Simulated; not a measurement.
# Hf6Si6Pd4, PBE: a self-consistent calculation at fixed positions

Program: an electronic-structure code (development build), plane waves with its own PAW datasets. The cell is a slab in vacuum. It was generated, and needn't be a real material.

## Input

Lengths are in Å, energies in eV and positions fractional. Keys for the starting density, mixing and convergence are left out.

```yaml
crystal:
  lattice:
    - [5.45518, 0.0, 0.0]
    - [1.438549, -3.678556, 0.0]
    - [0.0, 0.0, 20.520164]
  atoms:
    - { symbol: Hf, position: [0.753492, 0.137881, 0.292129] }
    - { symbol: Hf, position: [0.294852, 0.823848, 0.591651] }
    - { symbol: Si, position: [0.388018, 0.796797, 0.270537] }
    - { symbol: Si, position: [0.610227, 0.197141, 0.609266] }
    - { symbol: Si, position: [0.778166, 0.043817, 0.409732] }
    - { symbol: Si, position: [0.246271, 0.876715, 0.087247] }
    - { symbol: Si, position: [0.170467, 0.893715, 0.461863] }
    - { symbol: Si, position: [0.732149, 0.112017, 0.144436] }
    - { symbol: Pd, position: [0.57538, 0.612222, 0.383737] }
    - { symbol: Pd, position: [0.40271, 0.312916, 0.044898] }
    - { symbol: Pd, position: [0.465553, 0.275409, 0.502266] }
    - { symbol: Pd, position: [0.550413, 0.782812, 0.163831] }
    - { symbol: Hf, position: [0.17723, 0.372884, 0.364064] }
    - { symbol: Hf, position: [0.806931, 0.594308, 0.029639] }
    - { symbol: Hf, position: [0.930581, 0.456198, 0.526235] }
    - { symbol: Hf, position: [0.104847, 0.46403, 0.197973] }
kpoints:
  mp_grid: { grid: [4, 5, 1], shift: [0.5, 0.0, 0.0] }
magnetization:
  spin_polarized: false
scf:
  occupations: { method: fermi_dirac }
  lower_state_search: "off"
hamiltonian:
  pseudopotentials: { kind: paw }
  xc: pbe
basis:
  ecutwfc: 420
```

## Result

- Free energy: -126036.6130 eV per cell, -7877.2883 eV per atom (its zero depends on the PAW datasets)
- Energy extrapolated to zero smearing: -126036.4674 eV per cell
- Valence electrons: 252
- k-points at the start of the run: 10
- Spin: not polarised

Electrons near each atom are the smooth valence density's integral over a sphere (radii in Å: Hf 1.40, Si 1.40, Pd 1.40). The spheres may overlap, only waves up to 11 Å⁻¹ are summed, and the values aren't ionic charges.

| Atom | Electrons |
|---|---|
| Hf 1 | 24.13 |
| Hf 2 | 24.09 |
| Si 3 | 3.63 |
| Si 4 | 3.51 |
| Si 5 | 4.21 |
| Si 6 | 3.85 |
| Si 7 | 3.89 |
| Si 8 | 4.35 |
| Pd 9 | 17.86 |
| Pd 10 | 17.56 |
| Pd 11 | 17.68 |
| Pd 12 | 18.11 |
| Hf 13 | 23.96 |
| Hf 14 | 23.66 |
| Hf 15 | 24.01 |
| Hf 16 | 23.84 |

Long-wave Fourier components of the smooth valence density, as its integral over the cell times exp(-iG·r), in electrons:

| h k l | d, Å | Re | Im |
|---|---|---|---|
| 0 0 1 | 20.520 | -46.7 | -96.5 |
| 0 0 2 | 10.260 | 40.6 | -30.0 |
| 0 0 3 | 6.840 | 5.18 | 9.22 |
| 0 0 4 | 5.130 | 8.48 | -47.2 |
| 1 0 0 | 5.080 | -8.85 | -2.64 |
| 1 0 1 | 4.932 | 9.96 | 21.0 |
| 1 0 -1 | 4.932 | -14.9 | 22.8 |
| 1 0 2 | 4.553 | -23.7 | 4.95 |
| 1 0 -2 | 4.553 | 5.26 | -3.83 |
| 0 0 5 | 4.104 | 33.5 | 22.0 |
| 1 0 3 | 4.079 | 0.84 | 31.1 |
| 1 0 -3 | 4.079 | -14.0 | -6.41 |
| 1 1 0 | 3.684 | -36.6 | -6.90 |
| 0 1 0 | 3.679 | -54.1 | -13.7 |

This state isn't known to be the ground state.
